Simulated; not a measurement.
# SrAs4Rh6, LDA: a self-consistent calculation at fixed positions

Program: an electronic-structure code (development build), plane waves with its own PAW datasets. The cell is strained, with displaced atoms. It was generated, and needn't be a real material.

## Input

Lengths are in Å, energies in eV and positions fractional. Keys for the starting density, mixing and convergence are left out.

```yaml
crystal:
  lattice:
    - [7.22229, 0.039296, 0.038777]
    - [-3.577114, 6.335117, 0.074432]
    - [0.02055, 0.057411, 3.893992]
  atoms:
    - { symbol: Sr, position: [0.957029, 0.990945, 0.029844] }
    - { symbol: As, position: [0.81228, 0.223695, 0.517935] }
    - { symbol: As, position: [0.402486, 0.194074, 0.479339] }
    - { symbol: As, position: [0.792556, 0.629496, 0.490767] }
    - { symbol: Rh, position: [0.539428, 0.467429, 0.023004] }
    - { symbol: Rh, position: [0.964826, 0.536662, 0.945225] }
    - { symbol: Rh, position: [0.511947, 0.026381, 0.919501] }
    - { symbol: As, position: [0.338013, 0.633727, 0.044232] }
    - { symbol: Rh, position: [0.268252, 0.819599, 0.451491] }
    - { symbol: Rh, position: [0.590966, 0.808519, 0.600021] }
    - { symbol: Rh, position: [0.204257, 0.392171, 0.422506] }
kpoints:
  mp_grid: { grid: [3, 3, 5], shift: [0.5, 0.0, 0.5] }
magnetization:
  spin_polarized: false
scf:
  occupations: { method: cold, width: 0.2618 }
  lower_state_search: "off"
hamiltonian:
  pseudopotentials: { kind: paw }
  xc: lda
basis:
  ecutwfc: 420
```

## Result

- Free energy: -60213.2619 eV per cell, -5473.9329 eV per atom (its zero depends on the PAW datasets)
- Energy extrapolated to zero smearing: -60213.2626 eV per cell
- Valence electrons: 172
- k-points at the start of the run: 23
- Spin: not polarised

Electrons near each atom are the smooth valence density's integral over a sphere (radii in Å: Sr 1.40, As 1.40, Rh 1.40). The spheres may overlap, only waves up to 11 Å⁻¹ are summed, and the values aren't ionic charges.

| Atom | Electrons |
|---|---|
| Sr 1 | 8.20 |
| As 2 | 14.22 |
| As 3 | 14.41 |
| As 4 | 14.40 |
| Rh 5 | 16.54 |
| Rh 6 | 16.30 |
| Rh 7 | 16.68 |
| As 8 | 15.29 |
| Rh 9 | 16.64 |
| Rh 10 | 16.80 |
| Rh 11 | 16.67 |

Long-wave Fourier components of the smooth valence density, as its integral over the cell times exp(-iG·r), in electrons:

| h k l | d, Å | Re | Im |
|---|---|---|---|
| 0 1 0 | 6.352 | -17.9 | 10.7 |
| 1 0 0 | 6.307 | -26.8 | -4.83 |
| 1 -1 0 | 6.250 | -17.5 | 6.67 |
| 0 0 1 | 3.893 | -15.4 | 1.15 |
| 1 1 0 | 3.670 | -13.4 | -1.74 |
| 1 -2 0 | 3.636 | -10.8 | 6.14 |
| 2 -1 0 | 3.611 | 3.21 | 5.87 |
| 0 1 1 | 3.363 | -16.3 | 16.6 |
| 1 0 1 | 3.348 | -20.0 | -4.69 |
| 1 -1 -1 | 3.312 | -1.33 | 8.65 |
| 1 -1 1 | 3.296 | -2.86 | -11.0 |
| 1 0 -1 | 3.278 | 13.7 | 5.28 |
| 0 1 -1 | 3.276 | -7.34 | -2.96 |
| 0 2 0 | 3.176 | 3.17 | -7.26 |

This state isn't known to be the ground state.
